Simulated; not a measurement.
# Sb2Zn2Ca, PBE: a self-consistent calculation at fixed positions

Program: an electronic-structure code (development build), plane waves with its own PAW datasets. The cell is a crystal's, with a point defect. It was generated, and needn't be a real material.

## Input

Lengths are in Å, energies in eV and positions fractional. Keys for the starting density, mixing and convergence are left out.

```yaml
crystal:
  lattice:
    - [4.568027, 0.004592, -0.004313]
    - [-2.280037, 3.968584, -0.007469]
    - [-0.007249, -0.018681, 7.685706]
  atoms:
    - { symbol: Sb, position: [0.377294, 0.706356, 0.618881] }
    - { symbol: Zn, position: [0.697619, 0.359602, 0.370606] }
    - { symbol: Ca, position: [0.949774, 0.975365, 0.001281] }
    - { symbol: Zn, position: [0.355243, 0.670984, 0.256179] }
    - { symbol: Sb, position: [0.693468, 0.348832, 0.750372] }
kpoints:
  mp_grid: { grid: [5, 5, 3], shift: [0.5, 0.0, 0.0] }
magnetization:
  spin_polarized: false
scf:
  occupations: { method: fermi_dirac }
  lower_state_search: "off"
hamiltonian:
  pseudopotentials: { kind: paw }
  xc: pbe
basis:
  ecutwfc: 420
```

## Result

- Free energy: -21423.6761 eV per cell, -4284.7352 eV per atom (its zero depends on the PAW datasets)
- Energy extrapolated to zero smearing: -21423.6475 eV per cell
- Valence electrons: 64
- k-points at the start of the run: 38
- Spin: not polarised

Electrons near each atom are the smooth valence density's integral over a sphere (radii in Å: Sb 1.40, Zn 1.40, Ca 1.40). The spheres may overlap, only waves up to 11 Å⁻¹ are summed, and the values aren't ionic charges.

| Atom | Electrons |
|---|---|
| Sb 1 | 13.13 |
| Zn 2 | 11.00 |
| Ca 3 | 8.35 |
| Zn 4 | 11.08 |
| Sb 5 | 13.24 |

Long-wave Fourier components of the smooth valence density, as its integral over the cell times exp(-iG·r), in electrons:

| h k l | d, Å | Re | Im |
|---|---|---|---|
| 0 0 1 | 7.686 | -9.25 | 3.34 |
| 0 1 0 | 3.971 | -13.2 | 3.68 |
| 1 0 0 | 3.963 | -14.0 | 6.25 |
| 1 -1 0 | 3.956 | -13.4 | 2.24 |
| 0 0 2 | 3.843 | -13.2 | -0.40 |
| 0 1 -1 | 3.535 | 7.72 | -2.40 |
| 1 0 -1 | 3.528 | 19.0 | 2.05 |
| 0 1 1 | 3.521 | 16.8 | -0.73 |
| 1 -1 1 | 3.519 | 18.1 | -2.19 |
| 1 0 1 | 3.517 | 7.80 | 0.80 |
| 1 -1 -1 | 3.517 | 7.96 | 1.34 |
| 0 1 -2 | 2.768 | 0.24 | 4.67 |
| 1 0 -2 | 2.764 | 25.3 | -3.56 |
| 1 -1 2 | 2.758 | 26.4 | 0.67 |

This state isn't known to be the ground state.
